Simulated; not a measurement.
# I2Li2O4F4, r2SCAN: a self-consistent calculation at fixed positions

Program: an electronic-structure code (development build), plane waves with its own PAW datasets. The cell is a known structure type with other elements put in, at an estimated volume. It was generated, and needn't be a real material.

## Input

Lengths are in Å, energies in eV and positions fractional. Keys for the starting density, mixing and convergence are left out.

```yaml
crystal:
  lattice:
    - [3.4007, 3.569932, 0.0]
    - [3.4007, -3.569932, 0.0]
    - [0.0, 0.0, -7.215254]
  atoms:
    - { symbol: I, position: [0.53831, 0.46169, 0.75] }
    - { symbol: I, position: [0.46169, 0.53831, 0.25] }
    - { symbol: Li, position: [0.0, 0.0, 0.0] }
    - { symbol: Li, position: [0.0, 0.0, 0.5] }
    - { symbol: O, position: [0.6881, 0.3119, 0.9388] }
    - { symbol: O, position: [0.3119, 0.6881, 0.4388] }
    - { symbol: O, position: [0.3119, 0.6881, 0.0612] }
    - { symbol: O, position: [0.6881, 0.3119, 0.5612] }
    - { symbol: F, position: [0.248, 0.1736, 0.75] }
    - { symbol: F, position: [0.752, 0.8264, 0.25] }
    - { symbol: F, position: [0.1736, 0.248, 0.25] }
    - { symbol: F, position: [0.8264, 0.752, 0.75] }
kpoints:
  mp_grid: { grid: [4, 4, 3], shift: [0.0, 0.0, 0.0] }
magnetization:
  spin_polarized: false
scf:
  occupations: { method: tetrahedron }
  lower_state_search: "off"
hamiltonian:
  pseudopotentials: { kind: paw }
  xc: r2scan
basis:
  ecutwfc: 500
```

## Result

- Free energy: -20974.9676 eV per cell, -1747.9140 eV per atom (its zero depends on the PAW datasets)
- Valence electrons: 92
- k-points at the start of the run: 14
- Spin: not polarised

Electrons near each atom are the smooth valence density's integral over a sphere (radii in Å: I 1.40, Li 1.40, O 0.95, F 0.96). The spheres may overlap, only waves up to 11 Å⁻¹ are summed, and the values aren't ionic charges.

| Atom | Electrons |
|---|---|
| I 1 | 16.33 |
| I 2 | 16.33 |
| Li 3 | 2.46 |
| Li 4 | 2.46 |
| O 5 | 5.84 |
| O 6 | 5.84 |
| O 7 | 5.84 |
| O 8 | 5.84 |
| F 9 | 6.76 |
| F 10 | 6.76 |
| F 11 | 6.76 |
| F 12 | 6.76 |

Long-wave Fourier components of the smooth valence density, as its integral over the cell times exp(-iG·r), in electrons:

| h k l | d, Å | Re | Im |
|---|---|---|---|
| 0 1 0 | 4.925 | -23.4 | 0.00 |
| 1 0 0 | 4.925 | -23.4 | 0.00 |
| 0 1 1 | 4.067 | 11.5 | 0.00 |
| 0 1 -1 | 4.067 | -11.5 | 0.00 |
| 1 0 1 | 4.067 | -11.5 | 0.00 |
| 1 0 -1 | 4.067 | 11.5 | 0.00 |
| 0 0 2 | 3.608 | -27.9 | 0.00 |
| 1 -1 0 | 3.570 | 30.4 | 0.00 |
| 1 1 0 | 3.401 | 24.3 | 0.00 |
| 1 -1 1 | 3.200 | 24.4 | 0.00 |
| 1 -1 -1 | 3.200 | -24.4 | 0.00 |
| 0 1 2 | 2.910 | 12.2 | 0.00 |
| 0 1 -2 | 2.910 | 12.2 | 0.00 |
| 1 0 2 | 2.910 | 12.2 | 0.00 |

This state isn't known to be the ground state.
